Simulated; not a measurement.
# SrO6GeTeSi, Hartree-Fock: a self-consistent calculation at fixed positions

Program: an electronic-structure code (development build), plane waves with its own PAW datasets. The cell is a crystal's, with a point defect. It was generated, and needn't be a real material.

## Input

Lengths are in Å, energies in eV and positions fractional. Keys for the starting density, mixing and convergence are left out.

```yaml
crystal:
  lattice:
    - [2.852604, 4.648051, -0.069862]
    - [-2.512342, 4.4516, 0.020523]
    - [-0.096421, -0.030388, 5.759942]
  atoms:
    - { symbol: Sr, position: [0.009523, 0.998225, 0.044334] }
    - { symbol: O, position: [0.353146, 0.649061, 0.331568] }
    - { symbol: O, position: [0.027267, 0.348584, 0.327003] }
    - { symbol: O, position: [0.623732, 0.98454, 0.325774] }
    - { symbol: O, position: [0.983917, 0.631453, 0.650947] }
    - { symbol: O, position: [0.62144, 0.3728, 0.711267] }
    - { symbol: O, position: [0.366226, 0.010523, 0.671482] }
    - { symbol: Ge, position: [0.693042, 0.665872, 0.497329] }
    - { symbol: Te, position: [0.282383, 0.342973, 0.514603] }
    - { symbol: Si, position: [0.126818, 0.029118, 0.513944] }
kpoints:
  mp_grid: { grid: [2, 2, 2], shift: [0, 0, 0] }
magnetization:
  spin_polarized: false
scf:
  occupations: { method: fermi_dirac }
hamiltonian:
  pseudopotentials: { kind: paw }
  xc: hf
basis:
  ecutwfc: 420
```

## Result

The hybrid ran on the mesh above. Its free energy and density were then corrected to a 4×4×3 mesh, by adding the change that a PBE run showed between the two meshes.

- Free energy: -18641.5056 eV per cell, -1864.1506 eV per atom (its zero depends on the PAW datasets)
- Valence electrons: 80
- k-points at the start of the run: 8
- Spin: not polarised

Electrons near each atom are the smooth valence density's integral over a sphere (radii in Å: Sr 1.40, O 0.95, Ge 1.40, Te 1.40, Si 1.40). The spheres may overlap, only waves up to 11 Å⁻¹ are summed, and the values aren't ionic charges.

| Atom | Electrons |
|---|---|
| Sr 1 | 7.96 |
| O 2 | 5.88 |
| O 3 | 6.18 |
| O 4 | 5.89 |
| O 5 | 6.11 |
| O 6 | 5.72 |
| O 7 | 6.26 |
| Ge 8 | 14.16 |
| Te 9 | 16.16 |
| Si 10 | 5.79 |

Long-wave Fourier components of the smooth valence density, as its integral over the cell times exp(-iG·r), in electrons:

| h k l | d, Å | Re | Im |
|---|---|---|---|
| 0 0 1 | 5.757 | -36.1 | -0.68 |
| 1 0 0 | 4.767 | -2.28 | -4.08 |
| 1 1 0 | 4.540 | -12.3 | -2.49 |
| 0 1 0 | 4.469 | -6.49 | -0.37 |
| 1 0 -1 | 3.735 | 11.1 | 5.15 |
| 1 0 1 | 3.612 | 9.55 | 0.36 |
| 1 1 -1 | 3.581 | 22.6 | 1.97 |
| 0 1 1 | 3.571 | 17.9 | -4.24 |
| 1 1 1 | 3.550 | 20.8 | 0.34 |
| 0 1 -1 | 3.491 | 13.1 | 1.84 |
| 0 0 2 | 2.879 | 7.29 | -2.83 |
| 2 1 0 | 2.722 | 7.20 | 0.07 |
| 1 -1 0 | 2.676 | 10.4 | 1.16 |
| 1 2 0 | 2.555 | 8.36 | -0.63 |

This state isn't known to be the ground state.
